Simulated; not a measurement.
# Te2Ga4Se4B, PBE: a self-consistent calculation at fixed positions

Program: an electronic-structure code (development build), plane waves with its own PAW datasets. The cell is a crystal's, with a point defect. It was generated, and needn't be a real material.

## Input

Lengths are in Å, energies in eV and positions fractional. Keys for the starting density, mixing and convergence are left out.

```yaml
crystal:
  lattice:
    - [-0.013669, 7.579793, -0.178878]
    - [7.363625, -0.013669, 0.167113]
    - [3.551617, 3.915108, -5.471676]
  atoms:
    - { symbol: Te, position: [0.987613, 0.015144, 0.978465] }
    - { symbol: Te, position: [0.771271, 0.297949, 0.41541] }
    - { symbol: Ga, position: [0.667963, 0.428538, 0.15655] }
    - { symbol: Ga, position: [0.123102, 0.434094, 0.70815] }
    - { symbol: Ga, position: [0.222498, 0.441754, 0.145001] }
    - { symbol: Ga, position: [0.205792, 0.844282, 0.667705] }
    - { symbol: Se, position: [0.956274, 0.651088, 0.659592] }
    - { symbol: Se, position: [0.390096, 0.629789, 0.153212] }
    - { symbol: Se, position: [0.364762, 0.630444, 0.691106] }
    - { symbol: Se, position: [0.412937, 0.211337, 0.136437] }
    - { symbol: B, position: [0.590727, 0.027201, 0.923755] }
kpoints:
  mp_grid: { grid: [3, 3, 4], shift: [0.0, 0.0, 0.0] }
magnetization:
  spin_polarized: false
scf:
  occupations: { method: fermi_dirac }
  lower_state_search: "off"
hamiltonian:
  pseudopotentials: { kind: paw }
  xc: pbe
basis:
  ecutwfc: 420
```

## Result

- Free energy: -51117.6960 eV per cell, -4647.0633 eV per atom (its zero depends on the PAW datasets)
- Energy extrapolated to zero smearing: -51117.6233 eV per cell
- Valence electrons: 151
- k-points at the start of the run: 19
- Spin: not polarised

Electrons near each atom are the smooth valence density's integral over a sphere (radii in Å: Te 1.40, Ga 1.40, Se 1.40, B 1.15). The spheres may overlap, only waves up to 11 Å⁻¹ are summed, and the values aren't ionic charges.

| Atom | Electrons |
|---|---|
| Te 1 | 14.02 |
| Te 2 | 14.18 |
| Ga 3 | 12.11 |
| Ga 4 | 12.56 |
| Ga 5 | 12.92 |
| Ga 6 | 12.47 |
| Se 7 | 15.33 |
| Se 8 | 15.51 |
| Se 9 | 15.57 |
| Se 10 | 15.11 |
| B 11 | 2.05 |

Long-wave Fourier components of the smooth valence density, as its integral over the cell times exp(-iG·r), in electrons:

| h k l | d, Å | Re | Im |
|---|---|---|---|
| 1 0 1 | 6.366 | 2.85 | 23.6 |
| 0 1 0 | 6.233 | -38.1 | -0.42 |
| 1 0 0 | 6.088 | 2.31 | -28.0 |
| 0 1 1 | 5.977 | -28.1 | -5.55 |
| 0 0 1 | 5.457 | 13.0 | 1.28 |
| 1 -1 0 | 5.283 | -11.6 | 3.91 |
| 1 1 1 | 5.272 | -1.13 | 0.42 |
| 1 -1 1 | 3.926 | 26.0 | -6.00 |
| 1 1 2 | 3.793 | 28.1 | -5.23 |
| 1 1 0 | 3.790 | 29.6 | 14.8 |
| 2 0 1 | 3.787 | 24.2 | 15.5 |
| 0 2 1 | 3.679 | 30.1 | -2.33 |
| 1 -1 -1 | 3.677 | 34.7 | 20.0 |
| 1 0 2 | 3.342 | -29.1 | 37.6 |

This state isn't known to be the ground state.
